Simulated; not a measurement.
# Fe2O5Sr3Be2, PBE: a self-consistent calculation at fixed positions

Program: an electronic-structure code (development build), plane waves with its own PAW datasets. The cell is a known structure type with other elements put in, then strained and with its atoms displaced. It was generated, and needn't be a real material.

## Input

Lengths are in Å, energies in eV and positions fractional. Keys for the starting density, mixing and convergence are left out.

```yaml
crystal:
  lattice:
    - [-6.9e-05, 3.397407, 0.021594]
    - [3.671885, -6.9e-05, 0.003736]
    - [1.823904, 1.629281, -11.425214]
  atoms:
    - { symbol: Fe, position: [0.430847, 0.429122, 0.146397] }
    - { symbol: Fe, position: [0.574452, 0.589764, 0.851768] }
    - { symbol: O, position: [0.11764, 0.589428, 0.838837] }
    - { symbol: O, position: [0.573856, 0.08507, 0.833763] }
    - { symbol: O, position: [0.91623, 0.442039, 0.162718] }
    - { symbol: O, position: [0.381916, 0.910836, 0.168592] }
    - { symbol: Sr, position: [0.171744, 0.160043, 0.705523] }
    - { symbol: Sr, position: [0.824951, 0.849579, 0.295424] }
    - { symbol: Be, position: [0.294476, 0.299477, 0.401229] }
    - { symbol: Be, position: [0.69398, 0.733751, 0.594554] }
    - { symbol: Sr, position: [0.007315, 0.993212, 0.003361] }
    - { symbol: O, position: [0.489628, 0.507504, 0.001666] }
kpoints:
  mp_grid: { grid: [5, 5, 2], shift: [0.0, 0.0, 0.5] }
magnetization:
  spin_polarized: false
scf:
  occupations: { method: fermi_dirac }
  lower_state_search: "off"
hamiltonian:
  pseudopotentials: { kind: paw }
  xc: pbe
basis:
  ecutwfc: 420
```

## Result

- Free energy: -22611.2042 eV per cell, -1884.2670 eV per atom (its zero depends on the PAW datasets)
- Energy extrapolated to zero smearing: -22611.0268 eV per cell
- Valence electrons: 96
- k-points at the start of the run: 25
- Spin: not polarised

Electrons near each atom are the smooth valence density's integral over a sphere (radii in Å: Fe 1.40, O 0.95, Sr 1.40, Be 1.31). The spheres may overlap, only waves up to 11 Å⁻¹ are summed, and the values aren't ionic charges.

| Atom | Electrons |
|---|---|
| Fe 1 | 18.76 |
| Fe 2 | 18.77 |
| O 3 | 6.01 |
| O 4 | 5.89 |
| O 5 | 5.97 |
| O 6 | 5.88 |
| Sr 7 | 8.53 |
| Sr 8 | 8.54 |
| Be 9 | 1.46 |
| Be 10 | 1.44 |
| Sr 11 | 8.37 |
| O 12 | 6.00 |

Long-wave Fourier components of the smooth valence density, as its integral over the cell times exp(-iG·r), in electrons:

| h k l | d, Å | Re | Im |
|---|---|---|---|
| 0 0 1 | 11.437 | 37.7 | -0.25 |
| 0 0 2 | 5.719 | -17.5 | -0.31 |
| 0 0 3 | 3.812 | -23.4 | -0.64 |
| 0 1 0 | 3.627 | -15.2 | 2.59 |
| 0 1 1 | 3.624 | -14.9 | 2.37 |
| 1 0 0 | 3.366 | -16.8 | -2.05 |
| 1 0 1 | 3.354 | -13.4 | -2.46 |
| 0 1 -1 | 3.311 | -12.9 | 0.95 |
| 0 1 2 | 3.306 | -13.0 | 0.85 |
| 1 0 -1 | 3.118 | -12.8 | -0.28 |
| 1 0 2 | 3.089 | -10.3 | -0.88 |
| 0 1 -2 | 2.866 | 13.7 | -1.35 |
| 0 1 3 | 2.861 | 12.1 | -0.99 |
| 0 0 4 | 2.859 | -16.0 | -0.84 |

This state isn't known to be the ground state.
